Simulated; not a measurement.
# Br2N2Hf2, a composed functional: a self-consistent calculation at fixed positions

Program: an electronic-structure code (development build), plane waves with its own PAW datasets. The cell is strained, with displaced atoms. It was generated, and needn't be a real material.

## Input

Lengths are in Å, energies in eV and positions fractional. Keys for the starting density, mixing and convergence are left out.

```yaml
crystal:
  lattice:
    - [4.18474, -0.034826, -0.039593]
    - [-0.030126, 3.676337, 0.037121]
    - [-0.083139, 0.090111, 8.75503]
  atoms:
    - { symbol: Br, position: [0.241363, 0.254452, 0.354479] }
    - { symbol: Br, position: [0.732842, 0.727223, 0.688576] }
    - { symbol: "N", position: [0.289396, 0.201962, 0.950157] }
    - { symbol: "N", position: [0.771277, 0.704423, 0.065341] }
    - { symbol: Hf, position: [0.320504, 0.68853, 0.0682] }
    - { symbol: Hf, position: [0.718557, 0.182579, 0.890451] }
kpoints:
  mp_grid: { grid: [4, 5, 2], shift: [0.5, 0.0, 0.5] }
magnetization:
  spin_polarized: false
scf:
  occupations: { method: fermi_dirac }
  lower_state_search: "off"
hamiltonian:
  pseudopotentials: { kind: paw }
  xc: { exchange: pbe, correlation: lyp }
basis:
  ecutwfc: 420
```

## Result

- Free energy: -37761.7843 eV per cell, -6293.6307 eV per atom (its zero depends on the PAW datasets)
- Energy extrapolated to zero smearing: -37761.7839 eV per cell
- Valence electrons: 76
- k-points at the start of the run: 20
- Spin: not polarised

Electrons near each atom are the smooth valence density's integral over a sphere (radii in Å: Br 1.40, N 1.02, Hf 1.40). The spheres may overlap, only waves up to 11 Å⁻¹ are summed, and the values aren't ionic charges.

| Atom | Electrons |
|---|---|
| Br 1 | 6.01 |
| Br 2 | 6.23 |
| N 3 | 5.20 |
| N 4 | 5.02 |
| Hf 5 | 24.48 |
| Hf 6 | 24.42 |

Long-wave Fourier components of the smooth valence density, as its integral over the cell times exp(-iG·r), in electrons:

| h k l | d, Å | Re | Im |
|---|---|---|---|
| 0 0 1 | 8.752 | 43.8 | 5.59 |
| 0 0 2 | 4.376 | 19.7 | 5.58 |
| 1 0 0 | 4.184 | -13.6 | 1.68 |
| 1 0 -1 | 3.803 | 12.5 | -0.21 |
| 1 0 1 | 3.748 | -34.6 | -0.38 |
| 0 1 0 | 3.675 | 0.07 | 0.24 |
| 0 1 1 | 3.413 | 14.4 | 11.6 |
| 0 1 -1 | 3.365 | -14.6 | -4.87 |
| 1 0 -2 | 3.053 | 13.5 | -10.6 |
| 1 0 2 | 2.996 | -25.2 | -7.00 |
| 0 0 3 | 2.917 | 5.06 | -4.01 |
| 0 1 2 | 2.843 | 32.9 | 18.7 |
| 0 1 -2 | 2.787 | -37.0 | -7.24 |
| 1 -1 0 | 2.784 | -16.4 | 12.9 |

This state isn't known to be the ground state.
